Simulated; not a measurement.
# P4Ni4Eu2, PBE: a self-consistent calculation at fixed positions

Program: an electronic-structure code (development build), plane waves with its own PAW datasets. The cell is a slab in vacuum. It was generated, and needn't be a real material.

## Input

Lengths are in Å, energies in eV and positions fractional. Keys for the starting density, mixing and convergence are left out.

```yaml
crystal:
  lattice:
    - [3.815131, 0.0, 0.0]
    - [-1.927635, 7.320291, 0.0]
    - [0.0, 0.0, 13.128095]
  atoms:
    - { symbol: P, position: [0.745598, 0.506619, 0.115634] }
    - { symbol: P, position: [0.951639, 0.894365, 0.303526] }
    - { symbol: P, position: [0.449232, 0.89681, 0.070746] }
    - { symbol: P, position: [0.625871, 0.313755, 0.251444] }
    - { symbol: Ni, position: [0.868362, 0.791631, 0.131886] }
    - { symbol: Ni, position: [0.066965, 0.20478, 0.324462] }
    - { symbol: Ni, position: [0.313004, 0.605046, 0.044288] }
    - { symbol: Ni, position: [0.513145, 0.006929, 0.222257] }
    - { symbol: Eu, position: [0.065141, 0.201353, 0.095174] }
    - { symbol: Eu, position: [0.289134, 0.612316, 0.277049] }
kpoints:
  mp_grid: { grid: [5, 3, 1], shift: [0.0, 0.0, 0.0] }
magnetization:
  spin_polarized: false
scf:
  occupations: { method: fermi_dirac }
  lower_state_search: "off"
hamiltonian:
  pseudopotentials: { kind: paw }
  xc: pbe
basis:
  ecutwfc: 420
```

## Result

- Free energy: -43906.9829 eV per cell, -4390.6983 eV per atom (its zero depends on the PAW datasets)
- Energy extrapolated to zero smearing: -43906.1250 eV per cell
- Valence electrons: 126
- k-points at the start of the run: 8
- Spin: not polarised

Electrons near each atom are the smooth valence density's integral over a sphere (radii in Å: P 1.39, Ni 1.38, Eu 1.40). The spheres may overlap, only waves up to 11 Å⁻¹ are summed, and the values aren't ionic charges.

| Atom | Electrons |
|---|---|
| P 1 | 5.19 |
| P 2 | 4.71 |
| P 3 | 5.16 |
| P 4 | 4.97 |
| Ni 5 | 18.38 |
| Ni 6 | 17.75 |
| Ni 7 | 17.96 |
| Ni 8 | 18.20 |
| Eu 9 | 14.88 |
| Eu 10 | 14.89 |

Long-wave Fourier components of the smooth valence density, as the integral over the cell of the density times exp(-iG·r), in electrons:

| h k l | d, Å | Re | Im |
|---|---|---|---|
| 0 0 1 | 13.128 | 41.1 | -91.0 |
| 0 1 0 | 7.320 | 6.76 | 6.75 |
| 0 0 2 | 6.564 | -25.8 | -31.4 |
| 0 1 1 | 6.394 | -3.83 | 4.59 |
| 0 1 -1 | 6.394 | -5.66 | 28.5 |
| 0 1 2 | 4.887 | 1.34 | 3.62 |
| 0 1 -2 | 4.887 | -35.8 | 10.3 |
| 0 0 3 | 4.376 | 10.6 | -7.00 |
| 0 1 3 | 3.756 | -11.2 | -2.22 |
| 0 1 -3 | 3.756 | -20.0 | -20.4 |
| 1 -1 0 | 3.694 | 5.60 | 32.9 |
| 1 0 0 | 3.689 | 8.77 | -18.5 |
| 0 2 0 | 3.660 | -12.2 | -27.0 |
| 1 -1 1 | 3.556 | 21.9 | 6.36 |

This state isn't known to be the ground state. Spin polarisation was switched off, and a magnetic state may lie much lower.
